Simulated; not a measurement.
# Mg2Cu3O6, a composed functional: a self-consistent calculation at fixed positions

Program: an electronic-structure code (development build), plane waves with its own PAW datasets. The cell is a crystal's, with a point defect. It was generated, and needn't be a real material.

## Input

Lengths are in Å, energies in eV and positions fractional. Keys for the starting density, mixing and convergence are left out.

```yaml
crystal:
  lattice:
    - [4.050234, 0.013667, -0.01403]
    - [0.031946, 9.47267, 0.065781]
    - [-0.011189, 0.022443, 3.281967]
  atoms:
    - { symbol: Mg, position: [0.241028, 0.251907, 0.367622] }
    - { symbol: Mg, position: [0.730423, 0.745179, 0.634285] }
    - { symbol: Cu, position: [0.767244, 0.085137, 0.833607] }
    - { symbol: Cu, position: [0.741651, 0.410001, 0.827422] }
    - { symbol: Cu, position: [0.24094, 0.914393, 0.181726] }
    - { symbol: O, position: [0.752869, 0.249747, 0.438878] }
    - { symbol: O, position: [0.256289, 0.753811, 0.551522] }
    - { symbol: O, position: [0.2497, 0.086947, 0.864798] }
    - { symbol: O, position: [0.242953, 0.403319, 0.860564] }
    - { symbol: O, position: [0.759217, 0.911698, 0.148958] }
    - { symbol: O, position: [0.735119, 0.590918, 0.139078] }
kpoints:
  mp_grid: { grid: [5, 2, 6], shift: [0.5, 0.0, 0.5] }
magnetization:
  spin_polarized: false
scf:
  occupations: { method: fermi_dirac }
  lower_state_search: "off"
hamiltonian:
  pseudopotentials: { kind: paw }
  xc: { exchange: { rpw86: 0.78, slater: 0.22 }, correlation: pbe }
total_charge: 2
basis:
  ecutwfc: 420
```

## Result

- Free energy: -27138.5076 eV per cell, -2467.1371 eV per atom (its zero depends on the PAW datasets)
- Energy extrapolated to zero smearing: -27138.3236 eV per cell
- Valence electrons: 111
- k-points at the start of the run: 30
- Spin: not polarised

Electrons near each atom are the smooth valence density's integral over a sphere (radii in Å: Mg 1.40, Cu 1.40, O 0.95). The spheres may overlap, only waves up to 11 Å⁻¹ are summed, and the values aren't ionic charges.

| Atom | Electrons |
|---|---|
| Mg 1 | 9.36 |
| Mg 2 | 9.29 |
| Cu 3 | 18.67 |
| Cu 4 | 18.44 |
| Cu 5 | 18.74 |
| O 6 | 5.56 |
| O 7 | 5.41 |
| O 8 | 5.56 |
| O 9 | 5.42 |
| O 10 | 5.55 |
| O 11 | 5.28 |

Long-wave Fourier components of the smooth valence density, as its integral over the cell times exp(-iG·r), in electrons:

| h k l | d, Å | Re | Im |
|---|---|---|---|
| 0 1 0 | 9.472 | 15.9 | -9.88 |
| 0 2 0 | 4.736 | 4.59 | 15.1 |
| 1 0 0 | 4.050 | 1.24 | 15.7 |
| 1 1 0 | 3.733 | 11.5 | -15.2 |
| 1 -1 0 | 3.715 | -4.76 | -11.5 |
| 0 0 1 | 3.282 | 13.7 | 12.0 |
| 0 3 0 | 3.157 | 2.31 | -14.4 |
| 0 1 1 | 3.114 | 19.7 | -16.1 |
| 1 2 0 | 3.088 | 14.8 | 5.89 |
| 0 1 -1 | 3.088 | -7.79 | 7.04 |
| 1 -2 0 | 3.068 | -11.9 | 6.89 |
| 0 2 1 | 2.715 | 40.4 | 9.45 |
| 0 2 -1 | 2.680 | 18.8 | -0.25 |
| 1 0 -1 | 2.558 | 31.4 | 7.92 |

This state isn't known to be the ground state.
